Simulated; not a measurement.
# Cd2CaGa2, HSE06: a self-consistent calculation at fixed positions

Program: an electronic-structure code (development build), plane waves with its own PAW datasets. The cell is a known structure type with other elements put in, at an estimated volume. It was generated, and needn't be a real material.

## Input

Lengths are in Å, energies in eV and positions fractional. Keys for the starting density, mixing and convergence are left out.

```yaml
crystal:
  lattice:
    - [2.166276, 3.752099, 0.0]
    - [-2.166276, 3.752099, 0.0]
    - [0.0, 0.0, 7.122321]
  atoms:
    - { symbol: Cd, position: [0.3333, 0.3334, 0.6369] }
    - { symbol: Cd, position: [0.6667, 0.6666, 0.3631] }
    - { symbol: Ca, position: [0.0, 0.0, 0.0] }
    - { symbol: Ga, position: [0.3333, 0.3334, 0.2405] }
    - { symbol: Ga, position: [0.6667, 0.6666, 0.7595] }
kpoints:
  mp_grid: { grid: [3, 3, 2], shift: [0, 0, 0] }
magnetization:
  spin_polarized: false
scf:
  occupations: { method: fermi_dirac }
hamiltonian:
  pseudopotentials: { kind: paw }
  xc: hse06
basis:
  ecutwfc: 420
```

## Result

The hybrid ran on the mesh above. Its free energy and density were then corrected to a 5×5×3 mesh, by adding the change that a PBE run showed between the two meshes.

- Free energy: -25901.0667 eV per cell, -5180.2133 eV per atom (its zero depends on the PAW datasets)
- Valence electrons: 76
- k-points at the start of the run: 8
- Spin: not polarised

Electrons near each atom are the smooth valence density's integral over a sphere (radii in Å: Cd 1.40, Ca 1.40, Ga 1.40). The spheres may overlap, only waves up to 11 Å⁻¹ are summed, and the values aren't ionic charges.

| Atom | Electrons |
|---|---|
| Cd 1 | 18.85 |
| Cd 2 | 18.85 |
| Ca 3 | 8.39 |
| Ga 4 | 12.03 |
| Ga 5 | 12.03 |

Long-wave Fourier components of the smooth valence density, as its integral over the cell times exp(-iG·r), in electrons:

| h k l | d, Å | Re | Im |
|---|---|---|---|
| 0 0 1 | 7.122 | -13.9 | 0.00 |
| 0 1 0 | 3.752 | -18.9 | 0.00 |
| 1 1 0 | 3.752 | -18.9 | 0.00 |
| 1 0 0 | 3.752 | -18.9 | 0.00 |
| 0 0 2 | 3.561 | -17.8 | 0.00 |
| 0 1 1 | 3.320 | 17.0 | 0.00 |
| 0 1 -1 | 3.320 | 12.4 | 0.00 |
| 1 1 1 | 3.320 | 12.4 | 0.00 |
| 1 1 -1 | 3.320 | 17.0 | 0.00 |
| 1 0 1 | 3.320 | 17.0 | 0.00 |
| 1 0 -1 | 3.320 | 12.4 | 0.00 |
| 0 1 2 | 2.583 | -7.34 | 0.00 |
| 0 1 -2 | 2.583 | 37.2 | 0.00 |
| 1 0 2 | 2.583 | -7.35 | 0.00 |

This state isn't known to be the ground state.
